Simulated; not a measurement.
# F4Bi2IEr, a composed functional: a self-consistent calculation at fixed positions

Program: an electronic-structure code (development build), plane waves with its own PAW datasets. The cell is a known structure type with other elements put in, at an estimated volume. It was generated, and needn't be a real material.

## Input

Lengths are in Å, energies in eV and positions fractional. Keys for the starting density, mixing and convergence are left out.

```yaml
crystal:
  lattice:
    - [3.96185, 0.0, 0.0]
    - [0.0, 3.96185, 0.0]
    - [0.0, 0.0, 9.731466]
  atoms:
    - { symbol: F, position: [0.0, 0.5, 0.1395] }
    - { symbol: F, position: [0.5, 0.0, 0.1395] }
    - { symbol: F, position: [0.0, 0.5, 0.8605] }
    - { symbol: F, position: [0.5, 0.0, 0.8605] }
    - { symbol: Bi, position: [0.5, 0.5, 0.258] }
    - { symbol: Bi, position: [0.5, 0.5, 0.742] }
    - { symbol: I, position: [0.0, 0.0, 0.5] }
    - { symbol: Er, position: [0.0, 0.0, 0.0] }
kpoints:
  mp_grid: { grid: [5, 5, 2], shift: [0.5, 0.5, 0.0] }
magnetization:
  spin_polarized: false
scf:
  occupations: { method: methfessel_paxton, width: 0.0632 }
  lower_state_search: "off"
hamiltonian:
  pseudopotentials: { kind: paw }
  xc: { exchange: { b88: 0.54, rpbe: 0.46 }, correlation: pbe }
basis:
  ecutwfc: 420
```

## Result

- Free energy: -47734.6152 eV per cell, -5966.8269 eV per atom (its zero depends on the PAW datasets)
- Energy extrapolated to zero smearing: -47734.6098 eV per cell
- Valence electrons: 97
- k-points at the start of the run: 12
- Spin: not polarised

Electrons near each atom are the smooth valence density's integral over a sphere (radii in Å: F 0.96, Bi 1.40, I 1.40, Er 1.40). The spheres may overlap, only waves up to 11 Å⁻¹ are summed, and the values aren't ionic charges.

| Atom | Electrons |
|---|---|
| F 1 | 6.76 |
| F 2 | 6.76 |
| F 3 | 6.76 |
| F 4 | 6.76 |
| Bi 5 | 12.73 |
| Bi 6 | 12.73 |
| I 7 | 15.03 |
| Er 8 | 20.08 |

Long-wave Fourier components of the smooth valence density, as its integral over the cell times exp(-iG·r), in electrons:

| h k l | d, Å | Re | Im |
|---|---|---|---|
| 0 0 1 | 9.732 | 20.8 | 0.00 |
| 0 0 2 | 4.866 | 4.98 | 0.00 |
| 0 1 0 | 3.962 | 9.24 | 0.00 |
| 1 0 0 | 3.962 | 9.24 | 0.00 |
| 0 1 1 | 3.669 | 5.51 | 0.00 |
| 0 1 -1 | 3.669 | 5.51 | 0.00 |
| 1 0 1 | 3.669 | 5.51 | 0.00 |
| 1 0 -1 | 3.669 | 5.51 | 0.00 |
| 0 0 3 | 3.244 | -12.4 | 0.00 |
| 0 1 2 | 3.072 | 41.2 | 0.00 |
| 0 1 -2 | 3.072 | 41.2 | 0.00 |
| 1 0 2 | 3.072 | 41.2 | 0.00 |
| 1 0 -2 | 3.072 | 41.2 | 0.00 |
| 1 1 0 | 2.801 | 17.1 | 0.00 |

This state isn't known to be the ground state.
